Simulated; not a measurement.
# NdBi2O6, r2SCAN: a self-consistent calculation at fixed positions

Program: an electronic-structure code (development build), plane waves with its own PAW datasets. The cell is a known structure type with other elements put in, then strained and with its atoms displaced. It was generated, and needn't be a real material.

## Input

Lengths are in Å, energies in eV and positions fractional. Keys for the starting density, mixing and convergence are left out.

```yaml
crystal:
  lattice:
    - [2.94099, 4.757281, -0.11995]
    - [-2.715279, 4.626967, -0.075961]
    - [-0.042396, -0.109014, 5.26802]
  atoms:
    - { symbol: Nd, position: [0.983782, 0.037747, 0.023128] }
    - { symbol: Bi, position: [0.324122, 0.311254, 0.489216] }
    - { symbol: Bi, position: [0.68693, 0.666016, 0.49209] }
    - { symbol: O, position: [0.610301, 0.403024, 0.290501] }
    - { symbol: O, position: [0.015701, 0.558372, 0.267377] }
    - { symbol: O, position: [0.362129, 0.988563, 0.273794] }
    - { symbol: O, position: [0.027431, 0.284345, 0.682827] }
    - { symbol: O, position: [0.372666, 0.634792, 0.754798] }
    - { symbol: O, position: [0.641846, 0.013329, 0.69002] }
kpoints:
  mp_grid: { grid: [4, 4, 4], shift: [0.0, 0.0, 0.0] }
magnetization:
  spin_polarized: false
scf:
  occupations: { method: tetrahedron }
hamiltonian:
  pseudopotentials: { kind: paw }
  xc: r2scan
basis:
  ecutwfc: 500
```

## Result

- Free energy: -35572.6381 eV per cell, -3952.5153 eV per atom (its zero depends on the PAW datasets)
- Valence electrons: 80
- k-points at the start of the run: 36
- Spin: not polarised

Electrons near each atom are the smooth valence density's integral over a sphere (radii in Å: Nd 1.40, Bi 1.40, O 0.95). The spheres may overlap, only waves up to 11 Å⁻¹ are summed, and the values aren't ionic charges.

| Atom | Electrons |
|---|---|
| Nd 1 | 11.33 |
| Bi 2 | 13.40 |
| Bi 3 | 13.27 |
| O 4 | 5.78 |
| O 5 | 5.78 |
| O 6 | 5.81 |
| O 7 | 5.73 |
| O 8 | 5.54 |
| O 9 | 5.77 |

Long-wave Fourier components of the smooth valence density, as its integral over the cell times exp(-iG·r), in electrons:

| h k l | d, Å | Re | Im |
|---|---|---|---|
| 0 0 1 | 5.264 | -19.8 | -3.34 |
| 1 0 0 | 4.942 | -3.69 | -0.58 |
| 0 1 0 | 4.742 | -3.71 | -5.45 |
| 1 1 0 | 4.685 | -6.39 | -5.09 |
| 1 0 -1 | 3.666 | 16.0 | -0.29 |
| 1 1 -1 | 3.573 | 22.3 | -2.52 |
| 1 0 1 | 3.543 | 14.7 | -1.49 |
| 0 1 -1 | 3.539 | 14.7 | -1.90 |
| 0 1 1 | 3.508 | 14.6 | 4.78 |
| 1 1 1 | 3.431 | 18.5 | 2.91 |
| 1 -1 0 | 2.825 | 10.6 | 3.86 |
| 2 1 0 | 2.789 | 5.55 | -1.37 |
| 1 2 0 | 2.681 | 7.51 | -0.17 |
| 0 0 2 | 2.632 | -2.53 | -1.57 |

This state isn't known to be the ground state.
